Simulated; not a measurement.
# Ba2LaMoO6, revPBE0: a self-consistent calculation at fixed positions

Program: an electronic-structure code (development build), plane waves with its own PAW datasets. The cell is a known structure type with other elements put in, at an estimated volume. It was generated, and needn't be a real material.

## Input

Lengths are in Å, energies in eV and positions fractional. Keys for the starting density, mixing and convergence are left out.

```yaml
crystal:
  lattice:
    - [0.0, 4.29292, 4.29292]
    - [4.29292, 0.0, 4.29292]
    - [4.29292, 4.29292, 0.0]
  atoms:
    - { symbol: Ba, position: [0.25, 0.25, 0.25] }
    - { symbol: Ba, position: [0.75, 0.75, 0.75] }
    - { symbol: La, position: [0.0, 0.0, 0.0] }
    - { symbol: Mo, position: [0.5, 0.5, 0.5] }
    - { symbol: O, position: [0.72814, 0.27186, 0.27186] }
    - { symbol: O, position: [0.27186, 0.72814, 0.27186] }
    - { symbol: O, position: [0.27186, 0.72814, 0.72814] }
    - { symbol: O, position: [0.72814, 0.27186, 0.72814] }
    - { symbol: O, position: [0.27186, 0.27186, 0.72814] }
    - { symbol: O, position: [0.72814, 0.72814, 0.27186] }
kpoints:
  mp_grid: { grid: [2, 2, 2], shift: [0, 0, 0] }
magnetization:
  spin_polarized: false
scf:
  occupations: { method: gaussian, width: 0.0543 }
hamiltonian:
  pseudopotentials: { kind: paw }
  xc: revpbe0
basis:
  ecutwfc: 420
```

## Result

The hybrid ran on the mesh above. Its free energy and density were then corrected to a 4×4×4 mesh, by adding the change that a revPBE run showed between the two meshes.

- Free energy: -26557.8384 eV per cell, -2655.7838 eV per atom (its zero depends on the PAW datasets)
- Valence electrons: 81
- k-points at the start of the run: 3
- Spin: not polarised

Electrons near each atom are the smooth valence density's integral over a sphere (radii in Å: Ba 1.40, La 1.40, Mo 1.40, O 0.95). The spheres may overlap, only waves up to 11 Å⁻¹ are summed, and the values aren't ionic charges.

| Atom | Electrons |
|---|---|
| Ba 1 | 7.31 |
| Ba 2 | 7.31 |
| La 3 | 8.44 |
| Mo 4 | 13.41 |
| O 5 | 5.75 |
| O 6 | 5.75 |
| O 7 | 5.75 |
| O 8 | 5.75 |
| O 9 | 5.75 |
| O 10 | 5.75 |

Long-wave Fourier components of the smooth valence density, as the integral over the cell of the density times exp(-iG·r), in electrons:

| h k l | d, Å | Re | Im |
|---|---|---|---|
| 0 0 1 | 4.957 | -7.97 | 0.00 |
| 0 1 0 | 4.957 | -7.97 | 0.00 |
| 1 0 0 | 4.957 | -7.97 | 0.00 |
| 1 1 1 | 4.957 | -7.97 | 0.00 |
| 0 1 1 | 4.293 | 16.3 | 0.00 |
| 1 0 1 | 4.293 | 16.3 | 0.00 |
| 1 1 0 | 4.293 | 16.3 | 0.00 |
| 0 1 -1 | 3.036 | 10.1 | 0.00 |
| 1 0 -1 | 3.036 | 10.1 | 0.00 |
| 1 1 2 | 3.036 | 10.1 | 0.00 |
| 1 2 1 | 3.036 | 10.1 | 0.00 |
| 1 -1 0 | 3.036 | 10.1 | 0.00 |
| 2 1 1 | 3.036 | 10.1 | 0.00 |
| 0 1 2 | 2.589 | -2.20 | 0.00 |

This state isn't known to be the ground state.
